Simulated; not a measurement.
# NCSH5, a composed functional: a self-consistent calculation at fixed positions

Program: an electronic-structure code (development build), plane waves with its own PAW datasets. The system is an isolated atom, molecule or cluster in a periodic box.

## Input

Lengths are in Å, energies in eV and positions fractional. Keys for the starting density, mixing and convergence are left out.

```yaml
crystal:
  lattice:
    - [13.751669, 0.0, 0.0]
    - [0.0, 13.133484, 0.0]
    - [0.0, 0.0, 14.514576]
  atoms:
    - { symbol: "N", position: [0.468509965, 0.491183987, 0.573763642] }
    - { symbol: C, position: [0.52727063, 0.503088998, 0.489546602] }
    - { symbol: S, position: [0.481313928, 0.419568258, 0.400667357] }
    - { symbol: H, position: [0.460263514, 0.564027551, 0.60096933] }
    - { symbol: H, position: [0.511965344, 0.453309043, 0.620354524] }
    - { symbol: H, position: [0.599292774, 0.485973812, 0.503602614] }
    - { symbol: H, position: [0.522768445, 0.580431742, 0.466026129] }
    - { symbol: H, position: [0.400707226, 0.476838006, 0.379645476] }
kpoints:
  mp_grid: { grid: [1, 1, 1], shift: [0.0, 0.0, 0.0] }
magnetization:
  spin_polarized: false
scf:
  occupations: { method: fermi_dirac }
  lower_state_search: "off"
hamiltonian:
  pseudopotentials: { kind: paw }
  xc: { exchange: { rpw86: 0.14, pbe: 0.86 }, correlation: pbe }
basis:
  ecutwfc: 420
```

## Result

- Free energy: -1620.2042 eV per cell, -202.5255 eV per atom (its zero depends on the PAW datasets)
- Energy extrapolated to zero smearing: -1620.2042 eV per cell
- Valence electrons: 20
- k-points at the start of the run: 1
- Spin: not polarised

Electrons near each atom are the smooth valence density's integral over a sphere (radii in Å: N 1.02, C 1.06, S 1.32, H 0.66). The spheres may overlap, only waves up to 11 Å⁻¹ are summed, and the values aren't ionic charges.

| Atom | Electrons |
|---|---|
| N 1 | 5.41 |
| C 2 | 4.67 |
| S 3 | 5.64 |
| H 4 | 0.93 |
| H 5 | 0.95 |
| H 6 | 0.96 |
| H 7 | 0.91 |
| H 8 | 0.74 |

Long-wave Fourier components of the smooth valence density, as its integral over the cell times exp(-iG·r), in electrons:

| h k l | d, Å | Re | Im |
|---|---|---|---|
| 0 0 1 | 14.515 | -17.1 | -1.14 |
| 1 0 0 | 13.752 | -18.8 | -1.09 |
| 0 1 0 | 13.133 | -18.4 | -2.79 |
| 1 0 1 | 9.983 | 16.1 | 1.67 |
| 1 0 -1 | 9.983 | 16.2 | -0.29 |
| 0 1 1 | 9.739 | 14.3 | 2.75 |
| 0 1 -1 | 9.739 | 17.3 | 1.46 |
| 1 1 0 | 9.498 | 16.9 | 3.57 |
| 1 -1 0 | 9.498 | 17.8 | -1.66 |
| 1 1 1 | 7.947 | -13.1 | -2.82 |
| 1 1 -1 | 7.947 | -16.0 | -2.29 |
| 1 -1 1 | 7.947 | -16.6 | 0.61 |
| 1 -1 -1 | 7.947 | -13.9 | 2.16 |
| 0 0 2 | 7.257 | 10.2 | 1.17 |

This state isn't known to be the ground state.
